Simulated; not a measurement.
# Ag4Lu, a composed functional: a self-consistent calculation at fixed positions

Program: an electronic-structure code (development build), plane waves with its own PAW datasets. The cell is strained, with displaced atoms. It was generated, and needn't be a real material.

## Input

Lengths are in Å, energies in eV and positions fractional. Keys for the starting density, mixing and convergence are left out.

```yaml
crystal:
  lattice:
    - [0.046569, 0.041584, 4.140036]
    - [3.235621, -3.321537, 2.074016]
    - [3.194483, 3.326968, -1.999319]
  atoms:
    - { symbol: Ag, position: [0.405975, 0.835323, 0.608703] }
    - { symbol: Ag, position: [0.157382, 0.425345, 0.800886] }
    - { symbol: Ag, position: [0.600981, 0.194187, 0.395465] }
    - { symbol: Ag, position: [0.789165, 0.610468, 0.177613] }
    - { symbol: Lu, position: [0.9975, 0.015112, 0.977249] }
kpoints:
  mp_grid: { grid: [5, 4, 4], shift: [0.0, 0.5, 0.0] }
magnetization:
  spin_polarized: false
scf:
  occupations: { method: methfessel_paxton, width: 0.0208 }
  lower_state_search: "off"
hamiltonian:
  pseudopotentials: { kind: paw }
  xc: { exchange: slater, correlation: lyp }
basis:
  ecutwfc: 420
```

## Result

- Free energy: -44007.6917 eV per cell, -8801.5383 eV per atom (its zero depends on the PAW datasets)
- Energy extrapolated to zero smearing: -44007.6917 eV per cell
- Valence electrons: 101
- k-points at the start of the run: 40
- Spin: not polarised

Electrons near each atom are the smooth valence density's integral over a sphere (radii in Å: Ag 1.40, Lu 1.40). The spheres may overlap, only waves up to 11 Å⁻¹ are summed, and the values aren't ionic charges.

| Atom | Electrons |
|---|---|
| Ag 1 | 18.20 |
| Ag 2 | 18.20 |
| Ag 3 | 18.16 |
| Ag 4 | 18.17 |
| Lu 5 | 23.05 |

Long-wave Fourier components of the smooth valence density, as its integral over the cell times exp(-iG·r), in electrons:

| h k l | d, Å | Re | Im |
|---|---|---|---|
| 0 0 1 | 4.638 | 7.77 | 4.10 |
| 0 1 0 | 4.632 | 7.99 | -0.27 |
| 1 0 0 | 3.551 | 6.92 | 2.69 |
| 1 1 0 | 3.517 | -0.13 | -3.31 |
| 1 1 -1 | 3.488 | 2.72 | -2.07 |
| 1 0 -1 | 3.444 | 7.06 | -4.35 |
| 0 1 -1 | 3.345 | 1.75 | -0.78 |
| 0 1 1 | 3.214 | -0.71 | 3.16 |
| 1 0 1 | 2.445 | 56.2 | 6.53 |
| 1 -1 0 | 2.419 | 0.08 | 1.34 |
| 1 1 1 | 2.408 | 7.81 | -2.43 |
| 1 2 -1 | 2.402 | 3.23 | -1.92 |
| 1 2 0 | 2.386 | 54.2 | -7.76 |
| 1 1 -2 | 2.381 | 53.9 | -8.61 |

This state isn't known to be the ground state.
